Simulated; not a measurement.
# MnAgO2, a composed functional: a self-consistent calculation at fixed positions

Program: an electronic-structure code (development build), plane waves with its own PAW datasets. The cell is a known structure type with other elements put in, at an estimated volume. It was generated, and needn't be a real material.

## Input

Lengths are in Å, energies in eV and positions fractional. Keys for the starting density, mixing and convergence are left out.

```yaml
crystal:
  lattice:
    - [3.02819271, 0.0, 0.0]
    - [-1.51409585, 2.62249281, 0.0]
    - [0.0, -1.74832517, 6.30915967]
  atoms:
    - { symbol: Mn, position: [0.5, 0.0, 0.5], spin: 4.5 }
    - { symbol: Ag, position: [0.0, 0.0, 0.0] }
    - { symbol: O, position: [0.1155, 0.231, 0.3465] }
    - { symbol: O, position: [0.8845, 0.769, 0.6535] }
kpoints:
  mp_grid: { grid: [7, 7, 3], shift: [0, 0, 0] }
magnetization:
  spin_polarized: true
scf:
  occupations: { method: cold, width: 0.1494 }
hamiltonian:
  pseudopotentials: { kind: paw }
  xc:
    exchange: pbe
    correlation: pbe
    exx: { coeff: 0.128, omega: 0.237 }
basis:
  ecutwfc: 420
```

## Result

- Free energy: -12624.5402 eV per cell, -3156.1351 eV per atom (its zero depends on the PAW datasets)
- Energy extrapolated to zero smearing: -12624.5393 eV per cell
- Valence electrons: 46
- k-points at the start of the run: 44
- Spin: collinear
- Total spin moment of the cell: about 4.0 μB

Electrons near each atom are the smooth valence density's integral over a sphere (radii in Å: Mn 1.40, Ag 1.40, O 0.95). The spheres may overlap, only waves up to 11 Å⁻¹ are summed, and the values aren't ionic charges. The spin moments are the program's own, from other spheres that don't overlap.

| Atom | Electrons | Spin moment, μB |
|---|---|---|
| Mn 1 | 15.01 | 3.39 |
| Ag 2 | 18.01 | 0.02 |
| O 3 | 5.71 | 0.00 |
| O 4 | 5.71 | 0.00 |

Long-wave Fourier components of the smooth valence density, as its integral over the cell times exp(-iG·r), in electrons:

| h k l | d, Å | Re | Im |
|---|---|---|---|
| 0 0 1 | 6.309 | -2.81 | 0.00 |
| 0 0 2 | 3.155 | 20.4 | 0.00 |
| 1 0 0 | 2.598 | 7.91 | 0.00 |
| 1 -1 0 | 2.598 | 7.91 | 0.00 |
| 0 1 -1 | 2.598 | 7.92 | 0.00 |
| 1 0 -1 | 2.527 | 21.0 | 0.00 |
| 0 1 0 | 2.527 | 21.0 | 0.00 |
| 1 -1 1 | 2.527 | 21.0 | 0.00 |
| 1 0 1 | 2.294 | 11.5 | 0.00 |
| 1 -1 -1 | 2.294 | 11.5 | 0.00 |
| 0 1 -2 | 2.294 | 11.5 | 0.00 |
| 1 0 -2 | 2.156 | -4.68 | 0.00 |
| 1 -1 2 | 2.156 | -4.68 | 0.00 |
| 0 1 1 | 2.156 | -4.62 | 0.00 |

This state isn't known to be the ground state.
